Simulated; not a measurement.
# TiDy, PBEsol: a self-consistent calculation at fixed positions

Program: an electronic-structure code (development build), plane waves with its own PAW datasets. The cell is a known structure type with other elements put in, at an estimated volume. It was generated, and needn't be a real material.

## Input

Lengths are in Å, energies in eV and positions fractional. Keys for the starting density, mixing and convergence are left out.

```yaml
crystal:
  lattice:
    - [3.48744554, 0.0, 0.0]
    - [0.0, 3.48744554, 0.0]
    - [0.0, 0.0, 3.48744554]
  atoms:
    - { symbol: Ti, position: [0.0, 0.0, 0.0], spin: 1, spin_axis: [0.0, 0.0, 1.0] }
    - { symbol: Dy, position: [0.5, 0.5, 0.5], spin: -5, spin_axis: [0.0, 0.0, 1.0] }
kpoints:
  mp_grid: { grid: [5, 5, 5], shift: [0.0, 0.0, 0.0] }
magnetization:
  noncollinear: true
  spin_orbit: false
scf:
  occupations: { method: gaussian, width: 0.1348 }
hamiltonian:
  pseudopotentials: { kind: paw }
  xc: pbesol
basis:
  ecutwfc: 420
```

## Result

- Free energy: -12969.5291 eV per cell, -6484.7645 eV per atom (its zero depends on the PAW datasets)
- Energy extrapolated to zero smearing: -12969.4860 eV per cell
- Valence electrons: 32
- k-points at the start of the run: 125 (the crystal's symmetry wasn't imposed)
- Spin: spinor wavefunctions
- Total spin moment of the cell: about (0.0, 0.0, -4.5) μB

Electrons near each atom are the smooth valence density's integral over a sphere (radii in Å: Ti 1.40, Dy 1.40). The spheres may overlap, only waves up to 11 Å⁻¹ are summed, and the values aren't ionic charges. The spin moments are the program's own, under a smooth weight round each atom that overlaps its neighbours', so an atom can show some of a neighbour's spin and they needn't add up to the total.

| Atom | Electrons | Spin moment (x, y, z), μB |
|---|---|---|
| Ti 1 | 10.83 | 0.00, 0.00, 0.25 |
| Dy 2 | 18.06 | 0.00, 0.00, -4.62 |

Long-wave Fourier components of the smooth valence density, as its integral over the cell times exp(-iG·r), in electrons:

| h k l | d, Å | Re | Im |
|---|---|---|---|
| 0 0 1 | 3.487 | -5.76 | 0.00 |
| 0 1 0 | 3.487 | -5.76 | 0.00 |
| 1 0 0 | 3.487 | -5.76 | 0.00 |
| 0 1 1 | 2.466 | 16.7 | 0.00 |
| 0 1 -1 | 2.466 | 16.8 | 0.00 |
| 1 0 1 | 2.466 | 16.7 | 0.00 |
| 1 0 -1 | 2.466 | 16.8 | 0.00 |
| 1 1 0 | 2.466 | 16.8 | 0.00 |
| 1 -1 0 | 2.466 | 16.7 | 0.00 |
| 1 1 1 | 2.014 | -3.82 | 0.00 |
| 1 1 -1 | 2.014 | -3.81 | 0.00 |
| 1 -1 1 | 2.014 | -3.82 | 0.00 |
| 1 -1 -1 | 2.014 | -3.82 | 0.00 |
| 0 0 2 | 1.744 | 11.1 | 0.00 |

This state isn't known to be the ground state. An open f shell has many self-consistent states, and a run often ends in a higher one.
